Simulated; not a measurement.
# V2Pb2O6, r2SCAN +U: a self-consistent calculation at fixed positions

Program: an electronic-structure code (development build), plane waves with its own PAW datasets. The cell matches entry 4000425 of the Crystallography Open Database, at 0.981 times its volume per atom.

## Input

Lengths are in Å, energies in eV and positions fractional. Keys for the starting density, mixing and convergence are left out.

```yaml
crystal:
  lattice:
    - [7.55078812, 0.0, 0.0]
    - [0.0, 3.77539406, 0.0]
    - [0.0, 0.0, 4.6399976]
  atoms:
    - { symbol: V, position: [0.0, 0.0, 0.0] }
    - { symbol: V, position: [0.5, 0.0, 0.0] }
    - { symbol: Pb, position: [0.25, 0.5, 0.5708] }
    - { symbol: Pb, position: [0.75, 0.5, 0.5708] }
    - { symbol: O, position: [0.25, 0.0, 0.8806] }
    - { symbol: O, position: [0.75, 0.0, 0.8806] }
    - { symbol: O, position: [0.0, 0.5, 0.8806] }
    - { symbol: O, position: [0.5, 0.5, 0.8806] }
    - { symbol: O, position: [0.0, 0.0, 0.358] }
    - { symbol: O, position: [0.5, 0.0, 0.358] }
kpoints:
  mp_grid: { grid: [3, 5, 4], shift: [0.5, 0.0, 0.0] }
magnetization:
  spin_polarized: true
scf:
  occupations: { method: fermi_dirac, width: 0.0767 }
hamiltonian:
  pseudopotentials: { kind: paw }
  xc: r2scan
  hubbard: { projectors: atomic, sites: [{ species: V, l: d, u_eff: 4.83 }] }
basis:
  ecutwfc: 500
```

## Result

- Free energy: -33083.0800 eV per cell, -3308.3080 eV per atom (its zero depends on the PAW datasets)
- Energy extrapolated to zero smearing: -33083.0800 eV per cell
- Valence electrons: 90
- k-points at the start of the run: 31 (the crystal's symmetry wasn't imposed)
- Spin: collinear
- Total spin moment of the cell: about 0.0 μB

Electrons near each atom are the smooth valence density's integral over a sphere (radii in Å: V 1.40, Pb 1.40, O 0.95). The spheres may overlap, only waves up to 11 Å⁻¹ are summed, and the values aren't ionic charges. The spin moments are the program's own, from other spheres that don't overlap.

| Atom | Electrons | Spin moment, μB |
|---|---|---|
| V 1 | 13.46 | -0.81 |
| V 2 | 13.46 | 0.81 |
| Pb 3 | 11.94 | 0.00 |
| Pb 4 | 11.94 | 0.00 |
| O 5 | 5.77 | 0.00 |
| O 6 | 5.77 | 0.00 |
| O 7 | 5.78 | 0.02 |
| O 8 | 5.78 | -0.02 |
| O 9 | 5.74 | 0.14 |
| O 10 | 5.74 | -0.14 |

Long-wave Fourier components of the smooth valence density, as its integral over the cell times exp(-iG·r), in electrons:

| h k l | d, Å | Re | Im |
|---|---|---|---|
| 0 0 1 | 4.640 | 11.0 | 15.0 |
| 0 1 0 | 3.775 | 10.5 | 0.00 |
| 2 0 0 | 3.775 | 10.5 | 0.00 |
| 0 1 1 | 2.929 | 23.8 | -13.2 |
| 0 1 -1 | 2.929 | 23.8 | 13.2 |
| 2 0 1 | 2.929 | 23.8 | -13.2 |
| 2 0 -1 | 2.929 | 23.8 | 13.2 |
| 2 1 0 | 2.670 | 19.7 | 0.00 |
| 2 -1 0 | 2.670 | 19.7 | 0.00 |
| 0 0 2 | 2.320 | 19.9 | 13.4 |
| 2 1 1 | 2.314 | -11.9 | -11.1 |
| 2 1 -1 | 2.314 | -11.9 | 11.1 |
| 2 -1 1 | 2.314 | -11.9 | -11.1 |
| 2 -1 -1 | 2.314 | -11.9 | 11.1 |

This state isn't known to be the ground state.
